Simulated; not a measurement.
# B2GdRh3, PBE: a self-consistent calculation at fixed positions

Program: an electronic-structure code (development build), plane waves with its own PAW datasets. The cell matches entry 1510706 of the Crystallography Open Database, at 0.995 times its volume per atom.

## Input

Lengths are in Å, energies in eV and positions fractional. Keys for the starting density, mixing and convergence are left out.

```yaml
crystal:
  lattice:
    - [5.3936802, 0.0, 0.0]
    - [-2.6968401, 4.67106881, 0.0]
    - [0.0, 0.0, 3.10663202]
  atoms:
    - { symbol: B, position: [0.3333, 0.6667, 0.0] }
    - { symbol: B, position: [0.6666, 0.3333, 0.0] }
    - { symbol: Gd, position: [0.0, 0.0, 0.0] }
    - { symbol: Rh, position: [0.5, 0.0, 0.5] }
    - { symbol: Rh, position: [0.5, 0.5, 0.5] }
    - { symbol: Rh, position: [0.0, 0.5, 0.5] }
kpoints:
  mp_grid: { grid: [4, 4, 6], shift: [0.0, 0.0, 0.5] }
magnetization:
  spin_polarized: true
scf:
  occupations: { method: fermi_dirac }
hamiltonian:
  pseudopotentials: { kind: paw }
  xc: pbe
basis:
  ecutwfc: 420
```

## Result

- Free energy: -28856.9392 eV per cell, -4809.4899 eV per atom (its zero depends on the PAW datasets)
- Energy extrapolated to zero smearing: -28856.8965 eV per cell
- Valence electrons: 75
- k-points at the start of the run: 21
- Spin: collinear
- Total spin moment of the cell: about 7.0 μB

Electrons near each atom are the smooth valence density's integral over a sphere (radii in Å: B 1.15, Gd 1.40, Rh 1.40). The spheres may overlap, only waves up to 11 Å⁻¹ are summed, and the values aren't ionic charges. The spin moments are the program's own, from other spheres that don't overlap.

| Atom | Electrons | Spin moment, μB |
|---|---|---|
| B 1 | 3.04 | -0.01 |
| B 2 | 3.04 | -0.01 |
| Gd 3 | 15.82 | 6.97 |
| Rh 4 | 16.68 | -0.01 |
| Rh 5 | 16.68 | -0.01 |
| Rh 6 | 16.68 | -0.01 |

Long-wave Fourier components of the smooth valence density, as its integral over the cell times exp(-iG·r), in electrons:

| h k l | d, Å | Re | Im |
|---|---|---|---|
| 0 1 0 | 4.671 | -2.14 | 0.00 |
| 1 0 0 | 4.671 | -2.15 | 0.00 |
| 1 -1 0 | 4.671 | -2.15 | 0.00 |
| 0 0 1 | 3.107 | -19.4 | 0.00 |
| 1 1 0 | 2.697 | 1.78 | 0.00 |
| 1 -2 0 | 2.697 | 1.78 | 0.00 |
| 2 -1 0 | 2.697 | 1.78 | 0.00 |
| 0 1 1 | 2.587 | 17.3 | 0.00 |
| 0 1 -1 | 2.587 | 17.3 | 0.00 |
| 1 0 1 | 2.587 | 17.3 | 0.00 |
| 1 0 -1 | 2.587 | 17.3 | 0.00 |
| 1 -1 1 | 2.587 | 17.3 | 0.00 |
| 1 -1 -1 | 2.587 | 17.3 | 0.00 |
| 0 2 0 | 2.336 | 31.9 | 0.00 |

This state isn't known to be the ground state.
